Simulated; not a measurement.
# TbSn6Mn6, PBE: a self-consistent calculation at fixed positions

Program: an electronic-structure code (development build), plane waves with its own PAW datasets. The cell matches entry 1537665 of the Crystallography Open Database, at 0.980 times its volume per atom.

## Input

Lengths are in Å, energies in eV and positions fractional. Keys for the starting density, mixing and convergence are left out.

```yaml
crystal:
  lattice:
    - [2.746691, 4.757408, 0.0]
    - [-2.746691, 4.757408, 0.0]
    - [0.0, 0.0, 8.963253]
  atoms:
    - { symbol: Tb, position: [0.0, 0.0, 0.0] }
    - { symbol: Sn, position: [0.3333, 0.3334, 0.5] }
    - { symbol: Sn, position: [0.6666, 0.6667, 0.5] }
    - { symbol: Sn, position: [0.3333, 0.3334, 0.0] }
    - { symbol: Sn, position: [0.6666, 0.6667, 0.0] }
    - { symbol: Sn, position: [0.0, 0.0, 0.6624] }
    - { symbol: Sn, position: [0.0, 0.0, 0.3376] }
    - { symbol: Mn, position: [0.5, 0.5, 0.7525] }
    - { symbol: Mn, position: [0.5, 0.0, 0.7525] }
    - { symbol: Mn, position: [0.0, 0.5, 0.7525] }
    - { symbol: Mn, position: [0.0, 0.5, 0.2475] }
    - { symbol: Mn, position: [0.5, 0.0, 0.2475] }
    - { symbol: Mn, position: [0.5, 0.5, 0.2475] }
kpoints:
  mp_grid: { grid: [4, 4, 2], shift: [0.0, 0.0, 0.0] }
magnetization:
  spin_polarized: false
scf:
  occupations: { method: cold, width: 0.2145 }
  lower_state_search: "off"
hamiltonian:
  pseudopotentials: { kind: paw }
  xc: pbe
basis:
  ecutwfc: 420
```

## Result

- Free energy: -69474.9454 eV per cell, -5344.2266 eV per atom (its zero depends on the PAW datasets)
- Energy extrapolated to zero smearing: -69474.8080 eV per cell
- Valence electrons: 193
- k-points at the start of the run: 14
- Spin: not polarised

Electrons near each atom are the smooth valence density's integral over a sphere (radii in Å: Tb 1.40, Sn 1.40, Mn 1.40). The spheres may overlap, only waves up to 11 Å⁻¹ are summed, and the values aren't ionic charges.

| Atom | Electrons |
|---|---|
| Tb 1 | 16.94 |
| Sn 2 | 12.36 |
| Sn 3 | 12.36 |
| Sn 4 | 12.49 |
| Sn 5 | 12.49 |
| Sn 6 | 12.34 |
| Sn 7 | 12.34 |
| Mn 8 | 14.50 |
| Mn 9 | 14.50 |
| Mn 10 | 14.50 |
| Mn 11 | 14.50 |
| Mn 12 | 14.50 |
| Mn 13 | 14.50 |

Long-wave Fourier components of the smooth valence density, as its integral over the cell times exp(-iG·r), in electrons:

| h k l | d, Å | Re | Im |
|---|---|---|---|
| 0 0 1 | 8.963 | 5.51 | 0.00 |
| 0 1 0 | 4.757 | -10.4 | 0.01 |
| 1 0 0 | 4.757 | -10.4 | -0.01 |
| 1 1 0 | 4.757 | -10.4 | 0.00 |
| 0 0 2 | 4.482 | -27.8 | 0.00 |
| 0 1 1 | 4.202 | 3.15 | 0.00 |
| 0 1 -1 | 4.202 | 3.15 | 0.00 |
| 1 0 1 | 4.202 | 3.15 | 0.00 |
| 1 0 -1 | 4.202 | 3.15 | 0.00 |
| 1 1 1 | 4.202 | 3.15 | 0.00 |
| 1 1 -1 | 4.202 | 3.15 | 0.00 |
| 0 1 2 | 3.262 | 8.88 | 0.01 |
| 0 1 -2 | 3.262 | 8.88 | 0.01 |
| 1 0 2 | 3.262 | 8.88 | -0.01 |

This state isn't known to be the ground state.
